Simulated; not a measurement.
# P4Ni4Gd2, r2SCAN: a self-consistent calculation at fixed positions

Program: an electronic-structure code (development build), plane waves with its own PAW datasets. The cell is a known structure type with other elements put in, at an estimated volume. It was generated, and needn't be a real material.

## Input

Lengths are in Å, energies in eV and positions fractional. Keys for the starting density, mixing and convergence are left out.

```yaml
crystal:
  lattice:
    - [2.00229434, 3.4680754, 0.0]
    - [-4.00458868, 6.93615081, 0.0]
    - [0.0, 0.0, 6.43140099]
  atoms:
    - { symbol: P, position: [0.3333, 0.1667, 0.2645], spin: 0.0 }
    - { symbol: P, position: [0.3333, 0.6667, 0.2645], spin: 0.0 }
    - { symbol: P, position: [0.6667, 0.3333, 0.7355], spin: 0.0 }
    - { symbol: P, position: [0.6667, 0.8333, 0.7355], spin: 0.0 }
    - { symbol: Ni, position: [0.3333, 0.1667, 0.637], spin: 2.0 }
    - { symbol: Ni, position: [0.3333, 0.6667, 0.637], spin: 2.0 }
    - { symbol: Ni, position: [0.6667, 0.3333, 0.363], spin: 2.0 }
    - { symbol: Ni, position: [0.6667, 0.8333, 0.363], spin: 2.0 }
    - { symbol: Gd, position: [0.0, 0.0, 0.0], spin: 7.0 }
    - { symbol: Gd, position: [0.0, 0.5, 0.0], spin: 7.0 }
kpoints:
  mp_grid: { grid: [5, 3, 3], shift: [0.0, 0.0, 0.0] }
magnetization:
  spin_polarized: true
scf:
  occupations: { method: fermi_dirac, width: 0.0106 }
hamiltonian:
  pseudopotentials: { kind: paw }
  xc: r2scan
basis:
  ecutwfc: 500
```

## Result

- Free energy: -45118.8586 eV per cell, -4511.8859 eV per atom (its zero depends on the PAW datasets)
- Energy extrapolated to zero smearing: -45118.8571 eV per cell
- Valence electrons: 128
- k-points at the start of the run: 23
- Spin: collinear
- Total spin moment of the cell: about 16.1 μB

Electrons near each atom are the smooth valence density's integral over a sphere (radii in Å: P 1.39, Ni 1.38, Gd 1.40). The spheres may overlap, only waves up to 11 Å⁻¹ are summed, and the values aren't ionic charges. The spin moments are the program's own, from other spheres that don't overlap.

| Atom | Electrons | Spin moment, μB |
|---|---|---|
| P 1 | 4.67 | 0.03 |
| P 2 | 4.67 | 0.03 |
| P 3 | 4.67 | 0.03 |
| P 4 | 4.67 | 0.03 |
| Ni 5 | 17.60 | 0.39 |
| Ni 6 | 17.60 | 0.39 |
| Ni 7 | 17.60 | 0.39 |
| Ni 8 | 17.60 | 0.39 |
| Gd 9 | 15.71 | 7.05 |
| Gd 10 | 15.71 | 7.05 |

Long-wave Fourier components of the smooth valence density, as the integral over the cell of the density times exp(-iG·r), in electrons:

| h k l | d, Å | Re | Im |
|---|---|---|---|
| 0 0 1 | 6.431 | -14.2 | 0.00 |
| 0 2 0 | 3.468 | -10.4 | 0.00 |
| 1 0 0 | 3.468 | -10.4 | 0.00 |
| 1 2 0 | 3.468 | -10.4 | 0.00 |
| 0 0 2 | 3.216 | 5.39 | 0.00 |
| 0 2 1 | 3.053 | 68.8 | 0.00 |
| 0 2 -1 | 3.053 | 9.44 | 0.00 |
| 1 0 1 | 3.053 | 68.8 | 0.00 |
| 1 0 -1 | 3.053 | 9.40 | 0.00 |
| 1 2 1 | 3.053 | 9.40 | 0.00 |
| 1 2 -1 | 3.053 | 68.8 | 0.00 |
| 0 2 2 | 2.358 | -18.6 | 0.00 |
| 0 2 -2 | 2.358 | 61.7 | 0.00 |
| 1 0 2 | 2.358 | -18.6 | 0.00 |

This state isn't known to be the ground state.
